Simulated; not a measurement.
# O6CoReSr2, r2SCAN: a self-consistent calculation at fixed positions

Program: an electronic-structure code (development build), plane waves with its own PAW datasets. The cell is strained, with displaced atoms. It was generated, and needn't be a real material.

## Input

Lengths are in Å, energies in eV and positions fractional. Keys for the starting density, mixing and convergence are left out.

```yaml
crystal:
  lattice:
    - [-0.106911, 5.619702, 0.039165]
    - [5.620906, -0.106911, 0.023154]
    - [2.74045, 2.728405, -4.028492]
  atoms:
    - { symbol: O, position: [0.236691, 0.292939, 0.994292] }
    - { symbol: O, position: [0.282278, 0.759821, 0.000281] }
    - { symbol: O, position: [0.783523, 0.701114, 0.992705] }
    - { symbol: O, position: [0.711302, 0.228483, 0.990895] }
    - { symbol: Co, position: [0.003176, 0.999537, 0.995012] }
    - { symbol: Re, position: [0.505971, 0.484443, 0.014786] }
    - { symbol: Sr, position: [0.747822, 0.259669, 0.502977] }
    - { symbol: Sr, position: [0.249744, 0.746384, 0.497109] }
    - { symbol: O, position: [0.257175, 0.24991, 0.487591] }
    - { symbol: O, position: [0.75222, 0.747917, 0.508417] }
kpoints:
  mp_grid: { grid: [4, 4, 5], shift: [0.0, 0.0, 0.0] }
magnetization:
  spin_polarized: false
scf:
  occupations: { method: gaussian, width: 0.0421 }
  lower_state_search: "off"
hamiltonian:
  pseudopotentials: { kind: paw }
  xc: r2scan
basis:
  ecutwfc: 500
```

## Result

- Free energy: -26539.8943 eV per cell, -2653.9894 eV per atom (its zero depends on the PAW datasets)
- Energy extrapolated to zero smearing: -26539.8904 eV per cell
- Valence electrons: 88
- k-points at the start of the run: 42
- Spin: not polarised

Electrons near each atom are the smooth valence density's integral over a sphere (radii in Å: O 0.95, Co 1.39, Re 1.40, Sr 1.40). The spheres may overlap, only waves up to 11 Å⁻¹ are summed, and the values aren't ionic charges.

| Atom | Electrons |
|---|---|
| O 1 | 5.75 |
| O 2 | 5.70 |
| O 3 | 5.78 |
| O 4 | 5.76 |
| Co 5 | 16.61 |
| Re 6 | 14.55 |
| Sr 7 | 7.99 |
| Sr 8 | 7.99 |
| O 9 | 5.74 |
| O 10 | 5.69 |

Long-wave Fourier components of the smooth valence density, as its integral over the cell times exp(-iG·r), in electrons:

| h k l | d, Å | Re | Im |
|---|---|---|---|
| 1 0 0 | 4.649 | 2.49 | -0.04 |
| 0 1 0 | 4.638 | 0.97 | -0.96 |
| 0 1 1 | 4.601 | 2.02 | 0.29 |
| 1 0 1 | 4.589 | 1.80 | 1.31 |
| 0 0 1 | 4.059 | 22.3 | 0.08 |
| 1 -1 0 | 4.050 | 21.2 | -3.00 |
| 1 1 1 | 3.898 | 21.6 | 0.75 |
| 1 -1 -1 | 2.873 | 18.9 | -0.89 |
| 1 -1 1 | 2.861 | 18.8 | -1.61 |
| 1 1 0 | 2.834 | 19.2 | 1.20 |
| 0 2 1 | 2.809 | 21.0 | -0.31 |
| 2 0 1 | 2.808 | 20.7 | -1.43 |
| 1 1 2 | 2.790 | 18.6 | 0.07 |
| 1 0 -1 | 2.451 | 5.31 | -1.08 |

This state isn't known to be the ground state.
